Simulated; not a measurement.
# Sr2MoFeO6, r2SCAN: a self-consistent calculation at fixed positions

Program: an electronic-structure code (development build), plane waves with its own PAW datasets. The cell is strained, with displaced atoms. It was generated, and needn't be a real material.

## Input

Lengths are in Å, energies in eV and positions fractional. Keys for the starting density, mixing and convergence are left out.

```yaml
crystal:
  lattice:
    - [0.000104, 5.832387, -0.022319]
    - [5.50472, 0.000104, 0.025099]
    - [2.734605, 2.93208, -4.025417]
  atoms:
    - { symbol: Sr, position: [0.76313, 0.22775, 0.475279] }
    - { symbol: Sr, position: [0.225287, 0.717551, 0.494242] }
    - { symbol: Mo, position: [0.483329, 0.465145, 0.015078] }
    - { symbol: Fe, position: [0.015601, 0.951913, 0.992881] }
    - { symbol: O, position: [0.225775, 0.26978, 0.509159] }
    - { symbol: O, position: [0.769782, 0.755674, 0.468556] }
    - { symbol: O, position: [0.274455, 0.258146, 0.999055] }
    - { symbol: O, position: [0.247616, 0.761234, 0.919304] }
    - { symbol: O, position: [0.785431, 0.803365, 0.946199] }
    - { symbol: O, position: [0.743157, 0.254594, 0.977177] }
kpoints:
  mp_grid: { grid: [4, 4, 5], shift: [0.0, 0.5, 0.5] }
magnetization:
  spin_polarized: false
scf:
  occupations: { method: fermi_dirac, width: 0.1238 }
  lower_state_search: "off"
hamiltonian:
  pseudopotentials: { kind: paw }
  xc: r2scan
basis:
  ecutwfc: 500
```

## Result

- Free energy: -19981.5406 eV per cell, -1998.1541 eV per atom (its zero depends on the PAW datasets)
- Energy extrapolated to zero smearing: -19981.4205 eV per cell
- Valence electrons: 86
- k-points at the start of the run: 40
- Spin: not polarised

Electrons near each atom are the smooth valence density's integral over a sphere (radii in Å: Sr 1.40, Mo 1.40, Fe 1.40, O 0.95). The spheres may overlap, only waves up to 11 Å⁻¹ are summed, and the values aren't ionic charges.

| Atom | Electrons |
|---|---|
| Sr 1 | 7.99 |
| Sr 2 | 8.03 |
| Mo 3 | 13.38 |
| Fe 4 | 16.95 |
| O 5 | 5.71 |
| O 6 | 5.68 |
| O 7 | 5.83 |
| O 8 | 5.78 |
| O 9 | 5.72 |
| O 10 | 5.70 |

Long-wave Fourier components of the smooth valence density, as the integral over the cell of the density times exp(-iG·r), in electrons:

| h k l | d, Å | Re | Im |
|---|---|---|---|
| 1 0 1 | 4.741 | 2.47 | -0.24 |
| 1 0 0 | 4.706 | 6.52 | -2.29 |
| 0 1 0 | 4.564 | 3.65 | 1.61 |
| 0 1 1 | 4.526 | 2.04 | 2.76 |
| 0 0 1 | 4.027 | 19.5 | 2.80 |
| 1 1 1 | 4.003 | 20.2 | 6.98 |
| 1 -1 0 | 4.003 | 19.3 | -4.27 |
| 2 0 1 | 2.916 | 18.9 | -0.03 |
| 1 -1 1 | 2.856 | 17.7 | -9.09 |
| 1 1 0 | 2.841 | 17.9 | 9.95 |
| 1 1 2 | 2.837 | 14.9 | 12.1 |
| 1 -1 -1 | 2.822 | 17.1 | -6.36 |
| 0 2 1 | 2.752 | 14.3 | 11.6 |
| 2 -1 1 | 2.462 | -0.44 | -4.55 |

This state isn't known to be the ground state. Spin polarisation was switched off, and a magnetic state may lie much lower.
